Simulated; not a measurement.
# Mn12Th, PBE: a self-consistent calculation at fixed positions

Program: an electronic-structure code (development build), plane waves with its own PAW datasets. The cell is disordered. It was generated, and needn't be a real material.

## Input

Lengths are in Å, energies in eV and positions fractional. Keys for the starting density, mixing and convergence are left out.

```yaml
crystal:
  lattice:
    - [5.755843, 0.169825, 0.249635]
    - [-1.553623, 5.47715, 0.912963]
    - [0.033357, 0.259589, 6.497566]
  atoms:
    - { symbol: Mn, position: [0.36622, 0.100136, 0.190763] }
    - { symbol: Mn, position: [0.536403, 0.335716, 0.846099] }
    - { symbol: Mn, position: [0.298024, 0.59829, 0.674585] }
    - { symbol: Mn, position: [0.174176, 0.14042, 0.699474] }
    - { symbol: Th, position: [0.622236, 0.861441, 0.911994] }
    - { symbol: Mn, position: [0.721805, 0.442051, 0.172756] }
    - { symbol: Mn, position: [0.559152, 0.717303, 0.351084] }
    - { symbol: Mn, position: [0.593356, 0.098544, 0.494351] }
    - { symbol: Mn, position: [0.029525, 0.242699, 0.316211] }
    - { symbol: Mn, position: [0.901165, 0.837203, 0.548563] }
    - { symbol: Mn, position: [0.895799, 0.401298, 0.614012] }
    - { symbol: Mn, position: [0.131402, 0.681319, 0.303637] }
    - { symbol: Mn, position: [0.066625, 0.730501, 0.931157] }
kpoints:
  mp_grid: { grid: [3, 4, 3], shift: [0.0, 0.5, 0.0] }
magnetization:
  spin_polarized: false
scf:
  occupations: { method: fermi_dirac }
  lower_state_search: "off"
hamiltonian:
  pseudopotentials: { kind: paw }
  xc: pbe
basis:
  ecutwfc: 420
```

## Result

- Free energy: -60009.4111 eV per cell, -4616.1085 eV per atom (its zero depends on the PAW datasets)
- Energy extrapolated to zero smearing: -60008.9828 eV per cell
- Valence electrons: 192
- k-points at the start of the run: 18
- Spin: not polarised

Electrons near each atom are the smooth valence density's integral over a sphere (radii in Å: Mn 1.40, Th 1.40). The spheres may overlap, only waves up to 11 Å⁻¹ are summed, and the values aren't ionic charges.

| Atom | Electrons |
|---|---|
| Mn 1 | 14.63 |
| Mn 2 | 14.72 |
| Mn 3 | 14.72 |
| Mn 4 | 14.55 |
| Th 5 | 8.77 |
| Mn 6 | 14.70 |
| Mn 7 | 14.64 |
| Mn 8 | 14.68 |
| Mn 9 | 14.57 |
| Mn 10 | 14.76 |
| Mn 11 | 14.82 |
| Mn 12 | 14.75 |
| Mn 13 | 14.59 |

Long-wave Fourier components of the smooth valence density, as its integral over the cell times exp(-iG·r), in electrons:

| h k l | d, Å | Re | Im |
|---|---|---|---|
| 0 0 1 | 6.346 | -26.4 | -1.70 |
| 1 0 0 | 5.575 | 4.07 | -2.09 |
| 0 1 0 | 5.478 | -7.89 | 0.74 |
| 0 1 1 | 4.666 | -3.34 | -1.35 |
| 1 -1 0 | 4.508 | -13.2 | -18.1 |
| 1 0 1 | 4.413 | -5.96 | -1.86 |
| 1 0 -1 | 3.995 | -18.4 | -10.3 |
| 1 -1 -1 | 3.851 | 4.37 | -39.3 |
| 0 1 -1 | 3.769 | -10.0 | 3.51 |
| 1 -1 1 | 3.522 | 1.09 | -18.4 |
| 1 1 0 | 3.496 | -1.86 | 2.02 |
| 1 1 1 | 3.357 | -16.0 | 13.8 |
| 0 0 2 | 3.173 | -21.6 | -0.26 |
| 0 1 2 | 3.040 | -1.07 | 20.9 |

This state isn't known to be the ground state.
